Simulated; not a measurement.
# OBe, a composed functional: a self-consistent calculation at fixed positions

Program: an electronic-structure code (development build), plane waves with its own PAW datasets. The cell is a known structure type with other elements put in, then strained and with its atoms displaced. It was generated, and needn't be a real material.

## Input

Lengths are in Å, energies in eV and positions fractional. Keys for the starting density, mixing and convergence are left out.

```yaml
crystal:
  lattice:
    - [0.000593, 2.587811, 2.580891]
    - [2.601394, 0.024563, 2.556921]
    - [2.63285, 2.595297, -0.006893]
  atoms:
    - { symbol: O, position: [0.444693, 0.540127, 0.520974] }
    - { symbol: Be, position: [0.917886, 0.848628, 0.22866] }
kpoints:
  mp_grid: { grid: [6, 6, 6], shift: [0.5, 0.0, 0.5] }
magnetization:
  spin_polarized: false
scf:
  occupations: { method: fermi_dirac }
  lower_state_search: "off"
hamiltonian:
  pseudopotentials: { kind: paw }
  xc:
    exchange: { pbe: { weight: 1.0, kappa: 0.963, mu: 0.1382 } }
    correlation: lda
basis:
  ecutwfc: 420
```

## Result

- Free energy: -660.5341 eV per cell, -330.2671 eV per atom (its zero depends on the PAW datasets)
- Energy extrapolated to zero smearing: -660.5340 eV per cell
- Valence electrons: 8
- k-points at the start of the run: 108
- Spin: not polarised

Electrons near each atom are the smooth valence density's integral over a sphere (radii in Å: O 0.95, Be 1.31). The spheres may overlap, only waves up to 11 Å⁻¹ are summed, and the values aren't ionic charges.

| Atom | Electrons |
|---|---|
| O 1 | 5.42 |
| Be 2 | 0.95 |

Long-wave Fourier components of the smooth valence density, as the integral over the cell of the density times exp(-iG·r), in electrons:

| h k l | d, Å | Re | Im |
|---|---|---|---|
| 0 0 1 | 3.007 | -4.50 | 0.24 |
| 1 1 1 | 2.997 | -4.27 | 0.18 |
| 1 0 0 | 2.996 | -4.04 | -1.40 |
| 0 1 0 | 2.959 | -4.19 | 1.41 |
| 0 1 1 | 2.616 | 3.85 | -1.58 |
| 1 0 1 | 2.579 | 3.90 | 0.71 |
| 1 1 0 | 2.572 | 3.87 | 0.50 |
| 1 1 2 | 1.848 | 2.49 | -0.44 |
| 1 0 -1 | 1.845 | 2.22 | 1.16 |
| 2 1 1 | 1.827 | 2.30 | 0.73 |
| 1 -1 0 | 1.825 | 2.05 | 1.39 |
| 1 2 1 | 1.823 | 2.35 | -0.69 |
| 0 1 -1 | 1.815 | 2.40 | -0.32 |
| 0 1 2 | 1.583 | -1.72 | 0.94 |

This state isn't known to be the ground state.
